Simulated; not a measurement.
# O4Na2Mn2, r2SCAN +U: a self-consistent calculation at fixed positions

Program: an electronic-structure code (development build), plane waves with its own PAW datasets. The cell matches entry 1527919 of the Crystallography Open Database, at 1.019 times its volume per atom.

## Input

Lengths are in Å, energies in eV and positions fractional. Keys for the starting density, mixing and convergence are left out.

```yaml
crystal:
  lattice:
    - [4.79996627, 0.0, 0.0]
    - [0.0, 2.86991694, 0.0]
    - [0.0, 0.0, 6.34964092]
  atoms:
    - { symbol: O, position: [0.25, 0.75, 0.875], spin: 0.0 }
    - { symbol: O, position: [0.75, 0.25, 0.125], spin: 0.0 }
    - { symbol: Na, position: [0.25, 0.25, 0.125], spin: 0.0 }
    - { symbol: Na, position: [0.75, 0.75, 0.875], spin: 0.0 }
    - { symbol: Mn, position: [0.25, 0.25, 0.625], spin: 4.5 }
    - { symbol: Mn, position: [0.75, 0.75, 0.375], spin: -4.5 }
    - { symbol: O, position: [0.25, 0.75, 0.375], spin: 0.0 }
    - { symbol: O, position: [0.75, 0.25, 0.625], spin: 0.0 }
kpoints:
  mp_grid: { grid: [4, 6, 3], shift: [0.5, 0.5, 0.5] }
magnetization:
  spin_polarized: true
scf:
  occupations: { method: fermi_dirac }
hamiltonian:
  pseudopotentials: { kind: paw }
  xc: r2scan
  hubbard:
    projectors: all-electron-ortho-atomic
    sites: [{ species: Mn, l: d, u: 4.31, j: 0.45 }]
basis:
  ecutwfc: 500
```

## Result

- Free energy: -13060.1355 eV per cell, -1632.5169 eV per atom (its zero depends on the PAW datasets)
- Energy extrapolated to zero smearing: -13060.1276 eV per cell
- Valence electrons: 72
- k-points at the start of the run: 12
- Spin: collinear
- Total spin moment of the cell: about 0.0 μB

Electrons near each atom are the smooth valence density's integral over a sphere (radii in Å: O 0.95, Na 1.40, Mn 1.40). The spheres may overlap, only waves up to 11 Å⁻¹ are summed, and the values aren't ionic charges. The spin moments are the program's own, from other spheres that don't overlap.

| Atom | Electrons | Spin moment, μB |
|---|---|---|
| O 1 | 5.61 | -0.29 |
| O 2 | 5.61 | 0.29 |
| Na 3 | 8.87 | -0.01 |
| Na 4 | 8.87 | 0.01 |
| Mn 5 | 14.08 | 3.91 |
| Mn 6 | 14.08 | -3.91 |
| O 7 | 5.67 | -0.20 |
| O 8 | 5.67 | 0.20 |

Long-wave Fourier components of the smooth valence density, as its integral over the cell times exp(-iG·r), in electrons:

| h k l | d, Å | Re | Im |
|---|---|---|---|
| 0 0 1 | 6.350 | -7.28 | 0.00 |
| 1 0 1 | 3.829 | 5.92 | 0.00 |
| 1 0 -1 | 3.829 | -5.92 | 0.00 |
| 1 0 2 | 2.648 | -15.0 | 0.00 |
| 1 0 -2 | 2.648 | 15.0 | 0.00 |
| 0 1 1 | 2.615 | 4.32 | 0.00 |
| 0 1 -1 | 2.615 | -4.32 | 0.00 |
| 1 1 0 | 2.463 | -14.8 | 0.00 |
| 1 -1 0 | 2.463 | 14.8 | 0.00 |
| 2 0 0 | 2.400 | -44.6 | 0.00 |
| 1 1 1 | 2.296 | 3.75 | 0.00 |
| 1 1 -1 | 2.296 | 3.75 | 0.00 |
| 1 -1 1 | 2.296 | -3.75 | 0.00 |
| 1 -1 -1 | 2.296 | -3.75 | 0.00 |

This state isn't known to be the ground state.
